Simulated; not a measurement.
# Li3Au, a composed functional: a self-consistent calculation at fixed positions

Program: an electronic-structure code (development build), plane waves with its own PAW datasets. The cell is strained, with displaced atoms. It was generated, and needn't be a real material.

## Input

Lengths are in Å, energies in eV and positions fractional. Keys for the starting density, mixing and convergence are left out.

```yaml
crystal:
  lattice:
    - [-0.017504, 3.069588, 3.095232]
    - [3.066666, -0.012844, 3.090572]
    - [3.069062, 3.067324, -0.01524]
  atoms:
    - { symbol: Li, position: [0.258206, 0.222311, 0.279225] }
    - { symbol: Li, position: [0.730846, 0.764923, 0.734119] }
    - { symbol: Li, position: [0.527598, 0.45444, 0.504612] }
    - { symbol: Au, position: [0.004058, 0.968041, 0.021698] }
kpoints:
  mp_grid: { grid: [5, 5, 5], shift: [0.0, 0.0, 0.0] }
magnetization:
  spin_polarized: false
scf:
  occupations: { method: fermi_dirac, width: 0.0168 }
  lower_state_search: "off"
hamiltonian:
  pseudopotentials: { kind: paw }
  xc: { exchange: slater, correlation: lda }
basis:
  ecutwfc: 420
```

## Result

- Free energy: -13471.4341 eV per cell, -3367.8585 eV per atom (its zero depends on the PAW datasets)
- Energy extrapolated to zero smearing: -13471.4326 eV per cell
- Valence electrons: 28
- k-points at the start of the run: 63
- Spin: not polarised

Electrons near each atom are the smooth valence density's integral over a sphere (radii in Å: Li 1.40, Au 1.40). The spheres may overlap, only waves up to 11 Å⁻¹ are summed, and the values aren't ionic charges.

| Atom | Electrons |
|---|---|
| Li 1 | 2.92 |
| Li 2 | 2.95 |
| Li 3 | 2.68 |
| Au 4 | 17.86 |

Long-wave Fourier components of the smooth valence density, as its integral over the cell times exp(-iG·r), in electrons:

| h k l | d, Å | Re | Im |
|---|---|---|---|
| 1 0 0 | 3.570 | 11.1 | -0.01 |
| 0 0 1 | 3.567 | 10.7 | -1.75 |
| 0 1 0 | 3.563 | 11.7 | 2.13 |
| 1 1 1 | 3.543 | 11.7 | 0.36 |
| 1 1 0 | 3.100 | 9.92 | 2.03 |
| 0 1 1 | 3.076 | 9.95 | 1.24 |
| 1 0 1 | 3.075 | 9.94 | -2.27 |
| 1 0 -1 | 2.191 | 12.6 | 0.91 |
| 0 1 -1 | 2.187 | 12.1 | 3.39 |
| 1 -1 0 | 2.180 | 12.2 | -2.50 |
| 2 1 1 | 2.179 | 12.6 | 0.17 |
| 1 2 1 | 2.177 | 12.3 | 2.68 |
| 1 1 2 | 2.170 | 12.5 | -0.72 |
| 1 1 -1 | 1.871 | 5.02 | 1.77 |

This state isn't known to be the ground state.
